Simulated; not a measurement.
# IrRb2I6, PBE with spin-orbit coupling: a self-consistent calculation at fixed positions

Program: an electronic-structure code (development build), plane waves with its own PAW datasets. The cell is a known structure type with other elements put in, at an estimated volume. It was generated, and needn't be a real material.

## Input

Lengths are in Å, energies in eV and positions fractional. Keys for the starting density, mixing and convergence are left out.

```yaml
crystal:
  lattice:
    - [3.899633, 6.754361, 0.0]
    - [-3.899633, 6.754361, 0.0]
    - [0.0, 0.0, 6.260909]
  atoms:
    - { symbol: Ir, position: [0.0, 0.0, 0.5] }
    - { symbol: Rb, position: [0.6667, 0.6666, 0.20338] }
    - { symbol: Rb, position: [0.3333, 0.3334, 0.79662] }
    - { symbol: I, position: [0.15652, 0.15648, 0.2798] }
    - { symbol: I, position: [0.687, 0.15652, 0.2798] }
    - { symbol: I, position: [0.15648, 0.687, 0.2798] }
    - { symbol: I, position: [0.313, 0.84352, 0.7202] }
    - { symbol: I, position: [0.84352, 0.84348, 0.7202] }
    - { symbol: I, position: [0.84348, 0.313, 0.7202] }
kpoints:
  mp_grid: { grid: [3, 3, 3], shift: [0.0, 0.0, 0.0] }
magnetization:
  noncollinear: true
  spin_orbit: true
scf:
  occupations: { method: fermi_dirac, width: 0.0934 }
hamiltonian:
  pseudopotentials: { kind: paw_fr }
  xc: pbe
basis:
  ecutwfc: 420
```

## Result

- Free energy: -63603.3189 eV per cell, -7067.0354 eV per atom (its zero depends on the PAW datasets)
- Energy extrapolated to zero smearing: -63603.2216 eV per cell
- Valence electrons: 137
- k-points at the start of the run: 10
- Spin: spinor wavefunctions, with every site's spin moment under 0.01 μB

Electrons near each atom are the smooth valence density's integral over a sphere (radii in Å: Ir 1.40, Rb 1.40, I 1.40). The spheres may overlap, only waves up to 11 Å⁻¹ are summed, and the values aren't ionic charges.

| Atom | Electrons |
|---|---|
| Ir 1 | 16.40 |
| Rb 2 | 7.43 |
| Rb 3 | 7.43 |
| I 4 | 15.20 |
| I 5 | 15.20 |
| I 6 | 15.20 |
| I 7 | 15.20 |
| I 8 | 15.20 |
| I 9 | 15.20 |

Long-wave Fourier components of the smooth valence density, as its integral over the cell times exp(-iG·r), in electrons:

| h k l | d, Å | Re | Im |
|---|---|---|---|
| 0 1 0 | 6.754 | 29.6 | 0.00 |
| 1 0 0 | 6.754 | 29.6 | 0.00 |
| 1 1 0 | 6.754 | 29.6 | 0.00 |
| 0 0 1 | 6.261 | -27.3 | 0.00 |
| 0 1 1 | 4.592 | -27.7 | 0.00 |
| 0 1 -1 | 4.592 | -9.19 | 0.00 |
| 1 0 1 | 4.592 | -27.7 | 0.00 |
| 1 0 -1 | 4.592 | -9.19 | 0.00 |
| 1 1 1 | 4.592 | -9.19 | 0.00 |
| 1 1 -1 | 4.592 | -27.7 | 0.00 |
| 1 2 0 | 3.900 | -0.77 | -0.01 |
| 1 -1 0 | 3.900 | -0.77 | -0.01 |
| 2 1 0 | 3.900 | -0.77 | 0.01 |
| 0 2 0 | 3.377 | -26.5 | 0.00 |

This state isn't known to be the ground state.
